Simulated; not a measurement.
# RbVN3, BLYP: a self-consistent calculation at fixed positions

Program: an electronic-structure code (development build), plane waves with its own PAW datasets. The cell is a known structure type with other elements put in, at an estimated volume. It was generated, and needn't be a real material.

## Input

Lengths are in Å, energies in eV and positions fractional. Keys for the starting density, mixing and convergence are left out.

```yaml
crystal:
  lattice:
    - [-4.03429675, 0.0, 0.0]
    - [0.0, -2.94040968, 2.96212792]
    - [0.0, 2.94040968, 2.96212792]
  atoms:
    - { symbol: Rb, position: [0.0, 0.02736, 0.02736] }
    - { symbol: V, position: [0.5, 0.5057, 0.5057] }
    - { symbol: "N", position: [0.0, 0.5487, 0.5487] }
    - { symbol: "N", position: [0.5, 0.0581, 0.5403] }
    - { symbol: "N", position: [0.5, 0.5403, 0.0581] }
kpoints:
  mp_grid: { grid: [5, 4, 4], shift: [0.0, 0.5, 0.5] }
magnetization:
  spin_polarized: false
scf:
  occupations: { method: fermi_dirac }
  lower_state_search: "off"
hamiltonian:
  pseudopotentials: { kind: paw }
  xc: blyp
basis:
  ecutwfc: 420
```

## Result

- Free energy: -7352.5589 eV per cell, -1470.5118 eV per atom (its zero depends on the PAW datasets)
- Energy extrapolated to zero smearing: -7352.4545 eV per cell
- Valence electrons: 37
- k-points at the start of the run: 18
- Spin: not polarised

Electrons near each atom are the smooth valence density's integral over a sphere (radii in Å: Rb 1.40, V 1.40, N 1.02). The spheres may overlap, only waves up to 11 Å⁻¹ are summed, and the values aren't ionic charges.

| Atom | Electrons |
|---|---|
| Rb 1 | 7.57 |
| V 2 | 12.95 |
| N 3 | 4.57 |
| N 4 | 4.59 |
| N 5 | 4.59 |

Long-wave Fourier components of the smooth valence density, as its integral over the cell times exp(-iG·r), in electrons:

| h k l | d, Å | Re | Im |
|---|---|---|---|
| 0 0 1 | 4.174 | -8.22 | 0.12 |
| 0 1 0 | 4.174 | -8.22 | 0.12 |
| 1 0 0 | 4.034 | -8.15 | 0.00 |
| 0 1 1 | 2.962 | 9.34 | 0.06 |
| 0 1 -1 | 2.940 | 8.95 | 0.00 |
| 1 0 1 | 2.901 | 8.99 | 0.39 |
| 1 0 -1 | 2.901 | 8.99 | -0.39 |
| 1 1 0 | 2.901 | 8.99 | 0.39 |
| 1 -1 0 | 2.901 | 8.99 | -0.39 |
| 1 1 1 | 2.388 | 2.36 | -5.14 |
| 1 -1 -1 | 2.388 | 2.36 | 5.14 |
| 1 1 -1 | 2.376 | 3.89 | 0.00 |
| 1 -1 1 | 2.376 | 3.89 | 0.00 |
| 0 0 2 | 2.087 | 13.1 | -4.87 |

This state isn't known to be the ground state.
